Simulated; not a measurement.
# Bi2Ag2K4, a composed functional: a self-consistent calculation at fixed positions

Program: an electronic-structure code (development build), plane waves with its own PAW datasets. The cell matches entry 7209319 of the Crystallography Open Database, at 1.004 times its volume per atom.

## Input

Lengths are in Å, energies in eV and positions fractional. Keys for the starting density, mixing and convergence are left out.

```yaml
crystal:
  lattice:
    - [5.286779, 4.19538, 0.0]
    - [5.286779, -4.19538, 0.0]
    - [0.0, 0.0, -6.338127]
  atoms:
    - { symbol: Bi, position: [0.2302, 0.7698, 0.75] }
    - { symbol: Bi, position: [0.7698, 0.2302, 0.25] }
    - { symbol: Ag, position: [0.496, 0.496, 0.0] }
    - { symbol: Ag, position: [0.504, 0.504, 0.5] }
    - { symbol: K, position: [0.678, 0.976, 0.737] }
    - { symbol: K, position: [0.322, 0.024, 0.237] }
    - { symbol: K, position: [0.976, 0.678, 0.263] }
    - { symbol: K, position: [0.024, 0.322, 0.763] }
kpoints:
  mp_grid: { grid: [2, 2, 2], shift: [0, 0, 0] }
magnetization:
  spin_polarized: false
scf:
  occupations: { method: fermi_dirac, width: 0.015 }
hamiltonian:
  pseudopotentials: { kind: paw }
  xc: { exchange: pbe, correlation: pbe, exx: { coeff: 0.1 } }
basis:
  ecutwfc: 420
```

## Result

The hybrid ran on the mesh above. Its free energy and density were then corrected to a 3×3×3 mesh, by adding the change that a PBE run showed between the two meshes.

- Free energy: -46132.5624 eV per cell, -5766.5703 eV per atom (its zero depends on the PAW datasets)
- Valence electrons: 104
- k-points at the start of the run: 6
- Spin: not polarised

Electrons near each atom are the smooth valence density's integral over a sphere (radii in Å: Bi 1.40, Ag 1.40, K 1.40). The spheres may overlap, only waves up to 11 Å⁻¹ are summed, and the values aren't ionic charges.

| Atom | Electrons |
|---|---|
| Bi 1 | 12.97 |
| Bi 2 | 12.97 |
| Ag 3 | 18.03 |
| Ag 4 | 18.03 |
| K 5 | 7.84 |
| K 6 | 7.84 |
| K 7 | 7.84 |
| K 8 | 7.84 |

Long-wave Fourier components of the smooth valence density, as its integral over the cell times exp(-iG·r), in electrons:

| h k l | d, Å | Re | Im |
|---|---|---|---|
| 0 1 0 | 6.573 | -23.0 | 0.00 |
| 1 0 0 | 6.573 | -23.0 | 0.00 |
| 1 1 0 | 5.287 | 41.1 | 0.00 |
| 0 1 1 | 4.562 | -12.4 | -1.94 |
| 0 1 -1 | 4.562 | 12.4 | -1.94 |
| 1 0 1 | 4.562 | 12.4 | -1.94 |
| 1 0 -1 | 4.562 | -12.4 | -1.94 |
| 1 -1 0 | 4.195 | 2.11 | 0.00 |
| 1 1 1 | 4.060 | 0.00 | -0.18 |
| 1 1 -1 | 4.060 | 0.00 | -0.18 |
| 1 -1 1 | 3.498 | -17.1 | 0.00 |
| 1 -1 -1 | 3.498 | 17.1 | 0.00 |
| 0 2 0 | 3.286 | 13.8 | 0.00 |
| 2 0 0 | 3.286 | 13.8 | 0.00 |

This state isn't known to be the ground state.
